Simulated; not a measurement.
# B2Se4, a composed functional: a self-consistent calculation at fixed positions

Program: an electronic-structure code (development build), plane waves with its own PAW datasets. The cell is a known structure type with other elements put in, then strained and with its atoms displaced. It was generated, and needn't be a real material.

## Input

Lengths are in Å, energies in eV and positions fractional. Keys for the starting density, mixing and convergence are left out.

```yaml
crystal:
  lattice:
    - [0.073189, 0.016511, 5.559293]
    - [4.637574, -2.873263, 2.831657]
    - [4.575756, 2.891595, -2.71071]
  atoms:
    - { symbol: B, position: [0.23881, 0.00542, 0.009616] }
    - { symbol: B, position: [0.748213, 0.011432, 0.011693] }
    - { symbol: Se, position: [0.201939, 0.9032, 0.339722] }
    - { symbol: Se, position: [0.785998, 0.110081, 0.663071] }
    - { symbol: Se, position: [0.281656, 0.353397, 0.892499] }
    - { symbol: Se, position: [0.745402, 0.647863, 0.102842] }
kpoints:
  mp_grid: { grid: [5, 4, 4], shift: [0.0, 0.5, 0.5] }
magnetization:
  spin_polarized: false
scf:
  occupations: { method: gaussian, width: 0.0201 }
  lower_state_search: "off"
hamiltonian:
  pseudopotentials: { kind: paw }
  xc: { exchange: r2scan, correlation: pbesol }
basis:
  ecutwfc: 500
```

## Result

- Free energy: -22248.6282 eV per cell, -3708.1047 eV per atom (its zero depends on the PAW datasets)
- Energy extrapolated to zero smearing: -22248.6278 eV per cell
- Valence electrons: 70
- k-points at the start of the run: 40
- Spin: not polarised

Electrons near each atom are the smooth valence density's integral over a sphere (radii in Å: B 1.15, Se 1.40). The spheres may overlap, only waves up to 11 Å⁻¹ are summed, and the values aren't ionic charges.

| Atom | Electrons |
|---|---|
| B 1 | 2.48 |
| B 2 | 2.62 |
| Se 3 | 15.00 |
| Se 4 | 14.92 |
| Se 5 | 14.90 |
| Se 6 | 14.83 |

Long-wave Fourier components of the smooth valence density, as its integral over the cell times exp(-iG·r), in electrons:

| h k l | d, Å | Re | Im |
|---|---|---|---|
| 0 0 1 | 4.905 | 11.3 | 0.16 |
| 0 1 0 | 4.888 | 9.42 | -1.06 |
| 1 1 0 | 4.815 | 2.09 | 1.66 |
| 1 0 -1 | 4.704 | -0.28 | 2.73 |
| 0 1 1 | 4.605 | 6.98 | -0.57 |
| 1 0 0 | 4.018 | 3.84 | 0.52 |
| 1 1 -1 | 3.995 | -1.04 | 0.44 |
| 1 1 1 | 3.061 | -42.1 | 1.90 |
| 1 2 0 | 3.042 | 43.5 | -2.97 |
| 1 -1 -1 | 2.996 | 42.7 | -0.14 |
| 1 0 -2 | 2.994 | -42.4 | 1.29 |
| 0 1 -1 | 2.891 | -37.7 | 1.05 |
| 2 1 -1 | 2.779 | 38.5 | -3.22 |
| 1 2 1 | 2.718 | 3.06 | -0.48 |

This state isn't known to be the ground state.
